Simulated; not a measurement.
# BrSmBi2O4, PBE: a self-consistent calculation at fixed positions

Program: an electronic-structure code (development build), plane waves with its own PAW datasets. The cell matches entry 1526512 of the Crystallography Open Database, at 1.039 times its volume per atom.

## Input

Lengths are in Å, energies in eV and positions fractional. Keys for the starting density, mixing and convergence are left out.

```yaml
crystal:
  lattice:
    - [3.958265, 0.0, 0.0]
    - [0.0, 3.958265, 0.0]
    - [0.0, 0.0, 9.311302]
  atoms:
    - { symbol: Br, position: [0.0, 0.0, 0.5] }
    - { symbol: Sm, position: [0.0, 0.0, 0.0] }
    - { symbol: Bi, position: [0.5, 0.5, 0.7256] }
    - { symbol: Bi, position: [0.5, 0.5, 0.2744] }
    - { symbol: O, position: [0.5, 0.0, 0.841] }
    - { symbol: O, position: [0.0, 0.5, 0.841] }
    - { symbol: O, position: [0.5, 0.0, 0.159] }
    - { symbol: O, position: [0.0, 0.5, 0.159] }
kpoints:
  mp_grid: { grid: [5, 5, 2], shift: [0.0, 0.0, 0.5] }
magnetization:
  spin_polarized: false
scf:
  occupations: { method: fermi_dirac }
  lower_state_search: "off"
hamiltonian:
  pseudopotentials: { kind: paw }
  xc: pbe
basis:
  ecutwfc: 420
```

## Result

- Free energy: -38091.2254 eV per cell, -4761.4032 eV per atom (its zero depends on the PAW datasets)
- Energy extrapolated to zero smearing: -38090.8674 eV per cell
- Valence electrons: 77
- k-points at the start of the run: 6
- Spin: not polarised

Electrons near each atom are the smooth valence density's integral over a sphere (radii in Å: Br 1.40, Sm 1.40, Bi 1.40, O 0.95). The spheres may overlap, only waves up to 11 Å⁻¹ are summed, and the values aren't ionic charges.

| Atom | Electrons |
|---|---|
| Br 1 | 6.06 |
| Sm 2 | 13.63 |
| Bi 3 | 12.69 |
| Bi 4 | 12.69 |
| O 5 | 5.66 |
| O 6 | 5.66 |
| O 7 | 5.66 |
| O 8 | 5.66 |

Long-wave Fourier components of the smooth valence density, as its integral over the cell times exp(-iG·r), in electrons:

| h k l | d, Å | Re | Im |
|---|---|---|---|
| 0 0 1 | 9.311 | 16.8 | 0.00 |
| 0 0 2 | 4.656 | -13.1 | 0.00 |
| 0 1 0 | 3.958 | -4.64 | 0.00 |
| 1 0 0 | 3.958 | -4.64 | 0.00 |
| 0 1 1 | 3.643 | 9.30 | 0.00 |
| 0 1 -1 | 3.643 | 9.30 | 0.00 |
| 1 0 1 | 3.643 | 9.30 | 0.00 |
| 1 0 -1 | 3.643 | 9.30 | 0.00 |
| 0 0 3 | 3.104 | -5.18 | 0.00 |
| 0 1 2 | 3.016 | 26.6 | 0.00 |
| 0 1 -2 | 3.016 | 26.6 | 0.00 |
| 1 0 2 | 3.016 | 26.6 | 0.00 |
| 1 0 -2 | 3.016 | 26.6 | 0.00 |
| 1 1 0 | 2.799 | 7.81 | 0.00 |

This state isn't known to be the ground state.
